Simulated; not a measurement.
# Cs2Zr2Re2Se6, a composed functional: a self-consistent calculation at fixed positions

Program: an electronic-structure code (development build), plane waves with its own PAW datasets. The cell is a known structure type with other elements put in, then strained and with its atoms displaced. It was generated, and needn't be a real material.

## Input

Lengths are in Å, energies in eV and positions fractional. Keys for the starting density, mixing and convergence are left out.

```yaml
crystal:
  lattice:
    - [4.059368, -0.002185, 0.013542]
    - [2.034117, -8.085907, -0.008938]
    - [-0.035442, -0.02026, -10.44372]
  atoms:
    - { symbol: Cs, position: [0.757082, 0.512883, 0.738257] }
    - { symbol: Cs, position: [0.24893, 0.487743, 0.253947] }
    - { symbol: Zr, position: [0.014718, 0.99613, 0.003632] }
    - { symbol: Zr, position: [0.005676, 0.994943, 0.50168] }
    - { symbol: Re, position: [0.467421, 0.076655, 0.75737] }
    - { symbol: Re, position: [0.524653, 0.925646, 0.251344] }
    - { symbol: Se, position: [0.38095, 0.218568, 0.953527] }
    - { symbol: Se, position: [0.613559, 0.779697, 0.450269] }
    - { symbol: Se, position: [0.604418, 0.778659, 0.051092] }
    - { symbol: Se, position: [0.377091, 0.224603, 0.546494] }
    - { symbol: Se, position: [0.035271, 0.878545, 0.745007] }
    - { symbol: Se, position: [0.971345, 0.12206, 0.247425] }
kpoints:
  mp_grid: { grid: [5, 3, 2], shift: [0.5, 0.0, 0.0] }
magnetization:
  spin_polarized: false
scf:
  occupations: { method: cold, width: 0.026 }
  lower_state_search: "off"
hamiltonian:
  pseudopotentials: { kind: paw }
  xc: { exchange: { rpbe: 0.78, pbe: 0.22 }, correlation: pbesol }
basis:
  ecutwfc: 420
```

## Result

- Free energy: -74446.4696 eV per cell, -6203.8725 eV per atom (its zero depends on the PAW datasets)
- Energy extrapolated to zero smearing: -74446.4696 eV per cell
- Valence electrons: 168
- k-points at the start of the run: 16
- Spin: not polarised

Electrons near each atom are the smooth valence density's integral over a sphere (radii in Å: Cs 1.40, Zr 1.40, Re 1.40, Se 1.40). The spheres may overlap, only waves up to 11 Å⁻¹ are summed, and the values aren't ionic charges.

| Atom | Electrons |
|---|---|
| Cs 1 | 6.71 |
| Cs 2 | 6.71 |
| Zr 3 | 9.98 |
| Zr 4 | 9.96 |
| Re 5 | 13.61 |
| Re 6 | 13.67 |
| Se 7 | 15.26 |
| Se 8 | 15.26 |
| Se 9 | 15.23 |
| Se 10 | 15.14 |
| Se 11 | 15.17 |
| Se 12 | 15.19 |

Long-wave Fourier components of the smooth valence density, as its integral over the cell times exp(-iG·r), in electrons:

| h k l | d, Å | Re | Im |
|---|---|---|---|
| 0 0 1 | 10.444 | -0.53 | -0.90 |
| 0 1 0 | 8.085 | 63.4 | 0.38 |
| 0 1 1 | 6.405 | 9.22 | -1.16 |
| 0 1 -1 | 6.381 | -6.47 | -0.49 |
| 0 0 2 | 5.222 | 0.14 | -1.41 |
| 0 1 2 | 4.394 | -3.38 | 0.28 |
| 0 1 -2 | 4.379 | -5.19 | -0.55 |
| 0 2 0 | 4.042 | -9.80 | 0.90 |
| 1 1 0 | 3.938 | -24.0 | -2.80 |
| 1 0 0 | 3.936 | -18.2 | -3.47 |
| 0 2 1 | 3.775 | -1.72 | -1.88 |
| 0 2 -1 | 3.765 | 1.95 | -2.38 |
| 1 0 -1 | 3.692 | -10.8 | -1.81 |
| 1 1 -1 | 3.692 | 19.5 | -1.18 |

This state isn't known to be the ground state.
